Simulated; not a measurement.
# Mn6Rh2, PBE: a self-consistent calculation at fixed positions

Program: an electronic-structure code (development build), plane waves with its own PAW datasets. The cell is strained, with displaced atoms. It was generated, and needn't be a real material.

## Input

Lengths are in Å, energies in eV and positions fractional. Keys for the starting density, mixing and convergence are left out.

```yaml
crystal:
  lattice:
    - [7.495398, 0.054339, 0.047053]
    - [0.027169, 3.837403, 0.089438]
    - [0.023526, 0.089438, 3.852143]
  atoms:
    - { symbol: Mn, position: [0.994691, 0.473758, 0.506669] }
    - { symbol: Mn, position: [0.525414, 0.465187, 0.515778] }
    - { symbol: Mn, position: [0.230191, 0.051709, 0.470949] }
    - { symbol: Mn, position: [0.730081, 0.95326, 0.561361] }
    - { symbol: Mn, position: [0.226535, 0.426558, 0.004584] }
    - { symbol: Mn, position: [0.744044, 0.542577, 0.984636] }
    - { symbol: Rh, position: [0.011162, 0.984745, 0.994371] }
    - { symbol: Rh, position: [0.502626, 0.03604, 0.978944] }
kpoints:
  mp_grid: { grid: [3, 5, 5], shift: [0.0, 0.0, 0.5] }
magnetization:
  spin_polarized: false
scf:
  occupations: { method: fermi_dirac }
  lower_state_search: "off"
hamiltonian:
  pseudopotentials: { kind: paw }
  xc: pbe
basis:
  ecutwfc: 420
```

## Result

- Free energy: -36195.8102 eV per cell, -4524.4763 eV per atom (its zero depends on the PAW datasets)
- Energy extrapolated to zero smearing: -36195.6039 eV per cell
- Valence electrons: 124
- k-points at the start of the run: 38
- Spin: not polarised

Electrons near each atom are the smooth valence density's integral over a sphere (radii in Å: Mn 1.40, Rh 1.40). The spheres may overlap, only waves up to 11 Å⁻¹ are summed, and the values aren't ionic charges.

| Atom | Electrons |
|---|---|
| Mn 1 | 14.62 |
| Mn 2 | 14.67 |
| Mn 3 | 14.74 |
| Mn 4 | 14.86 |
| Mn 5 | 14.80 |
| Mn 6 | 14.75 |
| Rh 7 | 16.41 |
| Rh 8 | 16.40 |

Long-wave Fourier components of the smooth valence density, as the integral over the cell of the density times exp(-iG·r), in electrons:

| h k l | d, Å | Re | Im |
|---|---|---|---|
| 1 0 0 | 7.494 | 1.66 | 2.00 |
| 0 0 1 | 3.849 | 2.63 | 6.93 |
| 0 1 0 | 3.834 | 2.25 | -8.67 |
| 2 0 0 | 3.747 | 2.09 | -15.2 |
| 1 0 1 | 3.440 | -6.83 | -4.74 |
| 1 1 0 | 3.433 | -15.3 | -0.87 |
| 1 0 -1 | 3.407 | 8.86 | 0.56 |
| 1 -1 0 | 3.394 | 13.0 | -6.14 |
| 0 1 1 | 2.781 | 1.12 | 2.62 |
| 2 0 1 | 2.701 | 0.28 | 2.24 |
| 2 1 0 | 2.699 | -1.40 | -3.64 |
| 2 0 -1 | 2.669 | -1.43 | 1.33 |
| 2 -1 0 | 2.661 | 1.78 | 2.32 |
| 0 1 -1 | 2.655 | 3.77 | -0.26 |

This state isn't known to be the ground state. Spin polarisation was switched off, and a magnetic state may lie much lower.
